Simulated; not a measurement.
# SrBi2O6, a composed functional: a self-consistent calculation at fixed positions

Program: an electronic-structure code (development build), plane waves with its own PAW datasets. The cell is strained, with displaced atoms. It was generated, and needn't be a real material.

## Input

Lengths are in Å, energies in eV and positions fractional. Keys for the starting density, mixing and convergence are left out.

```yaml
crystal:
  lattice:
    - [2.733457, 4.687437, -0.03005]
    - [-2.872251, 4.76757, 0.01315]
    - [-0.041635, -0.009404, 5.464527]
  atoms:
    - { symbol: Sr, position: [0.004991, 0.000765, 0.996965] }
    - { symbol: Bi, position: [0.317166, 0.328944, 0.49376] }
    - { symbol: Bi, position: [0.659726, 0.667627, 0.494484] }
    - { symbol: O, position: [0.642751, 0.350421, 0.283396] }
    - { symbol: O, position: [0.995642, 0.624188, 0.279013] }
    - { symbol: O, position: [0.372918, 0.99089, 0.270742] }
    - { symbol: O, position: [0.988345, 0.374803, 0.723041] }
    - { symbol: O, position: [0.37433, 0.617507, 0.701872] }
    - { symbol: O, position: [0.633411, 0.99595, 0.737541] }
kpoints:
  mp_grid: { grid: [4, 4, 4], shift: [0.5, 0.5, 0.5] }
magnetization:
  spin_polarized: false
scf:
  occupations: { method: fermi_dirac }
  lower_state_search: "off"
hamiltonian:
  pseudopotentials: { kind: paw }
  xc:
    exchange: { pbe: { weight: 1.0, kappa: 1.014, mu: 0.261 } }
    correlation: lyp
basis:
  ecutwfc: 420
```

## Result

- Free energy: -31921.8011 eV per cell, -3546.8668 eV per atom (its zero depends on the PAW datasets)
- Energy extrapolated to zero smearing: -31921.8010 eV per cell
- Valence electrons: 76
- k-points at the start of the run: 32
- Spin: not polarised

Electrons near each atom are the smooth valence density's integral over a sphere (radii in Å: Sr 1.40, Bi 1.40, O 0.95). The spheres may overlap, only waves up to 11 Å⁻¹ are summed, and the values aren't ionic charges.

| Atom | Electrons |
|---|---|
| Sr 1 | 8.03 |
| Bi 2 | 13.05 |
| Bi 3 | 13.11 |
| O 4 | 5.64 |
| O 5 | 5.69 |
| O 6 | 5.68 |
| O 7 | 5.67 |
| O 8 | 5.70 |
| O 9 | 5.60 |

Long-wave Fourier components of the smooth valence density, as its integral over the cell times exp(-iG·r), in electrons:

| h k l | d, Å | Re | Im |
|---|---|---|---|
| 0 0 1 | 5.464 | -21.9 | -0.78 |
| 0 1 0 | 4.883 | -7.85 | -0.48 |
| 1 0 0 | 4.760 | -7.29 | 0.16 |
| 1 1 0 | 4.726 | -8.78 | -1.25 |
| 0 1 1 | 3.662 | 16.4 | -0.34 |
| 0 1 -1 | 3.620 | 16.5 | -0.02 |
| 1 0 -1 | 3.616 | 15.2 | 0.53 |
| 1 1 -1 | 3.581 | 15.0 | 0.18 |
| 1 1 1 | 3.568 | 14.3 | 1.24 |
| 1 0 1 | 3.563 | 14.4 | 1.01 |
| 1 -1 0 | 2.802 | 5.54 | 0.96 |
| 1 2 0 | 2.781 | 7.01 | -0.06 |
| 0 0 2 | 2.732 | -5.17 | 1.04 |
| 2 1 0 | 2.713 | 5.94 | 1.33 |

This state isn't known to be the ground state.
